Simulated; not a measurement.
# Rh3BLu, a composed functional: a self-consistent calculation at fixed positions

Program: an electronic-structure code (development build), plane waves with its own PAW datasets. The cell is a slab in vacuum. It was generated, and needn't be a real material.

## Input

Lengths are in Å, energies in eV and positions fractional. Keys for the starting density, mixing and convergence are left out.

```yaml
crystal:
  lattice:
    - [5.699498, 0.0, 0.0]
    - [0.00869, 4.302599, 0.0]
    - [0.0, 0.0, 18.55066803]
  atoms:
    - { symbol: Rh, position: [0.123137, 0.509496, 0.46702391] }
    - { symbol: Rh, position: [0.881596, 0.982183, 0.54179548] }
    - { symbol: Rh, position: [0.612665, 0.53732, 0.45820452] }
    - { symbol: B, position: [0.8803, 0.499177, 0.53720126] }
    - { symbol: Lu, position: [0.344298, 0.00962, 0.53939381] }
kpoints:
  mp_grid: { grid: [3, 4, 1], shift: [0.5, 0.5, 0.0] }
magnetization:
  spin_polarized: false
scf:
  occupations: { method: gaussian, width: 0.0228 }
  lower_state_search: "off"
hamiltonian:
  pseudopotentials: { kind: paw }
  xc:
    exchange: { pbe: { weight: 1.0, kappa: 1.022, mu: 0.1543 } }
    correlation: { pbe: { weight: 1.0, beta: 0.064 } }
efield:
  axis: 3
  dipole_correction: true
basis:
  ecutwfc: 420
```

## Result

- Free energy: -33866.3109 eV per cell, -6773.2622 eV per atom (its zero depends on the PAW datasets)
- Energy extrapolated to zero smearing: -33866.3081 eV per cell
- Valence electrons: 79
- k-points at the start of the run: 6
- Spin: not polarised

Electrons near each atom are the smooth valence density's integral over a sphere (radii in Å: Rh 1.40, B 1.15, Lu 1.40). The spheres may overlap, only waves up to 11 Å⁻¹ are summed, and the values aren't ionic charges.

| Atom | Electrons |
|---|---|
| Rh 1 | 16.31 |
| Rh 2 | 16.31 |
| Rh 3 | 16.05 |
| B 4 | 3.08 |
| Lu 5 | 22.85 |

Long-wave Fourier components of the smooth valence density, as its integral over the cell times exp(-iG·r), in electrons:

| h k l | d, Å | Re | Im |
|---|---|---|---|
| 0 0 1 | 18.551 | -75.6 | 3.24 |
| 0 0 2 | 9.275 | 66.1 | -6.00 |
| 0 0 3 | 6.184 | -52.2 | 7.97 |
| 1 0 0 | 5.699 | -0.08 | -7.13 |
| 1 0 1 | 5.448 | 1.80 | 8.15 |
| 1 0 -1 | 5.448 | -1.67 | 6.01 |
| 1 0 2 | 4.856 | -3.33 | -8.69 |
| 1 0 -2 | 4.856 | 3.36 | -5.08 |
| 0 0 4 | 4.638 | 36.2 | -9.01 |
| 0 1 0 | 4.303 | 5.15 | 4.21 |
| 0 1 1 | 4.191 | -4.03 | 9.70 |
| 0 1 -1 | 4.191 | -5.71 | -17.7 |
| 1 0 3 | 4.191 | 4.48 | 8.48 |
| 1 0 -3 | 4.191 | -4.89 | 4.47 |

This state isn't known to be the ground state.
